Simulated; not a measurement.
# Cu3NbS4, r2SCAN: a self-consistent calculation at fixed positions

Program: an electronic-structure code (development build), plane waves with its own PAW datasets. The cell is strained, with displaced atoms. It was generated, and needn't be a real material.

## Input

Lengths are in Å, energies in eV and positions fractional. Keys for the starting density, mixing and convergence are left out.

```yaml
crystal:
  lattice:
    - [5.675901, 0.072557, 0.051113]
    - [0.072557, 5.443738, -0.174664]
    - [0.051113, -0.174664, 5.358208]
  atoms:
    - { symbol: Cu, position: [0.499244, 0.964675, 0.007944] }
    - { symbol: Cu, position: [0.98915, 0.517404, 0.990685] }
    - { symbol: Cu, position: [0.021547, 0.980296, 0.52276] }
    - { symbol: Nb, position: [0.982968, 0.022404, 0.013297] }
    - { symbol: S, position: [0.229971, 0.260647, 0.227604] }
    - { symbol: S, position: [0.254206, 0.748907, 0.754971] }
    - { symbol: S, position: [0.750574, 0.766136, 0.267005] }
    - { symbol: S, position: [0.750266, 0.250907, 0.745232] }
kpoints:
  mp_grid: { grid: [3, 4, 4], shift: [0.0, 0.0, 0.0] }
magnetization:
  spin_polarized: true
scf:
  occupations: { method: tetrahedron }
hamiltonian:
  pseudopotentials: { kind: paw }
  xc: r2scan
basis:
  ecutwfc: 500
```

## Result

- Free energy: -28085.7306 eV per cell, -3510.7163 eV per atom (its zero depends on the PAW datasets)
- Valence electrons: 94
- k-points at the start of the run: 26
- Spin: collinear, with every site's spin moment under 0.01 μB

Electrons near each atom are the smooth valence density's integral over a sphere (radii in Å: Cu 1.40, Nb 1.40, S 1.32). The spheres may overlap, only waves up to 11 Å⁻¹ are summed, and the values aren't ionic charges.

| Atom | Electrons |
|---|---|
| Cu 1 | 18.65 |
| Cu 2 | 18.76 |
| Cu 3 | 18.76 |
| Nb 4 | 11.67 |
| S 5 | 5.50 |
| S 6 | 5.44 |
| S 7 | 5.43 |
| S 8 | 5.39 |

Long-wave Fourier components of the smooth valence density, as the integral over the cell of the density times exp(-iG·r), in electrons:

| h k l | d, Å | Re | Im |
|---|---|---|---|
| 1 0 0 | 5.674 | 28.1 | -0.08 |
| 0 1 0 | 5.434 | 27.1 | 6.37 |
| 0 0 1 | 5.349 | 27.7 | 1.85 |
| 1 1 0 | 3.978 | -7.02 | -3.38 |
| 0 1 -1 | 3.942 | -7.38 | 1.74 |
| 1 0 1 | 3.931 | -6.87 | 5.68 |
| 1 -1 0 | 3.872 | -7.74 | -0.22 |
| 1 0 -1 | 3.854 | -7.61 | 0.19 |
| 0 1 1 | 3.694 | -8.03 | 1.19 |
| 1 1 -1 | 3.245 | -37.4 | -16.1 |
| 1 -1 1 | 3.230 | -34.9 | -4.06 |
| 1 1 1 | 3.142 | -37.0 | 9.71 |
| 1 -1 -1 | 3.051 | -37.7 | 15.3 |
| 2 0 0 | 2.837 | 38.9 | -0.84 |

This state isn't known to be the ground state.
